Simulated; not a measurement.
# Be5Pd, a composed functional: a self-consistent calculation at fixed positions

Program: an electronic-structure code (development build), plane waves with its own PAW datasets. The cell is a known structure type with other elements put in, then strained and with its atoms displaced. It was generated, and needn't be a real material.

## Input

Lengths are in Å, energies in eV and positions fractional. Keys for the starting density, mixing and convergence are left out.

```yaml
crystal:
  lattice:
    - [-0.007378, 2.898572, 2.901734]
    - [2.905145, -0.007282, 2.901638]
    - [2.901782, 2.895112, -0.003919]
  atoms:
    - { symbol: Be, position: [0.61155, 0.638041, 0.634812] }
    - { symbol: Be, position: [0.055333, 0.624937, 0.659747] }
    - { symbol: Be, position: [0.633173, 0.59966, 0.161783] }
    - { symbol: Be, position: [0.673246, 0.150626, 0.550936] }
    - { symbol: Pd, position: [0.017317, 0.004501, 0.016791] }
    - { symbol: Be, position: [0.233609, 0.216404, 0.290277] }
kpoints:
  mp_grid: { grid: [5, 5, 5], shift: [0.5, 0.5, 0.5] }
magnetization:
  spin_polarized: false
scf:
  occupations: { method: fermi_dirac, width: 0.042 }
  lower_state_search: "off"
hamiltonian:
  pseudopotentials: { kind: paw }
  xc:
    exchange: { pbe: { weight: 1.0, kappa: 0.896, mu: 0.1605 } }
    correlation: lda
basis:
  ecutwfc: 420
```

## Result

- Free energy: -7451.0652 eV per cell, -1241.8442 eV per atom (its zero depends on the PAW datasets)
- Energy extrapolated to zero smearing: -7451.0622 eV per cell
- Valence electrons: 28
- k-points at the start of the run: 63
- Spin: not polarised

Electrons near each atom are the smooth valence density's integral over a sphere (radii in Å: Be 1.31, Pd 1.40). The spheres may overlap, only waves up to 11 Å⁻¹ are summed, and the values aren't ionic charges.

| Atom | Electrons |
|---|---|
| Be 1 | 2.78 |
| Be 2 | 2.86 |
| Be 3 | 2.87 |
| Be 4 | 2.99 |
| Pd 5 | 17.90 |
| Be 6 | 2.23 |

Long-wave Fourier components of the smooth valence density, as its integral over the cell times exp(-iG·r), in electrons:

| h k l | d, Å | Re | Im |
|---|---|---|---|
| 1 0 0 | 3.357 | 11.9 | -0.42 |
| 0 1 0 | 3.357 | 11.4 | -0.06 |
| 0 0 1 | 3.352 | 10.9 | -1.20 |
| 1 1 1 | 3.346 | 11.1 | -3.58 |
| 0 1 1 | 2.907 | 10.3 | -1.48 |
| 1 1 0 | 2.904 | 10.8 | -1.92 |
| 1 0 1 | 2.901 | 10.7 | -2.39 |
| 1 -1 0 | 2.057 | 7.79 | -0.71 |
| 1 0 -1 | 2.056 | 7.76 | -0.21 |
| 0 1 -1 | 2.053 | 7.83 | 0.69 |
| 1 2 1 | 2.053 | 7.50 | -1.91 |
| 2 1 1 | 2.051 | 7.32 | -2.77 |
| 1 1 2 | 2.050 | 7.30 | -2.48 |
| 1 -1 -1 | 1.755 | 5.78 | 0.07 |

This state isn't known to be the ground state.
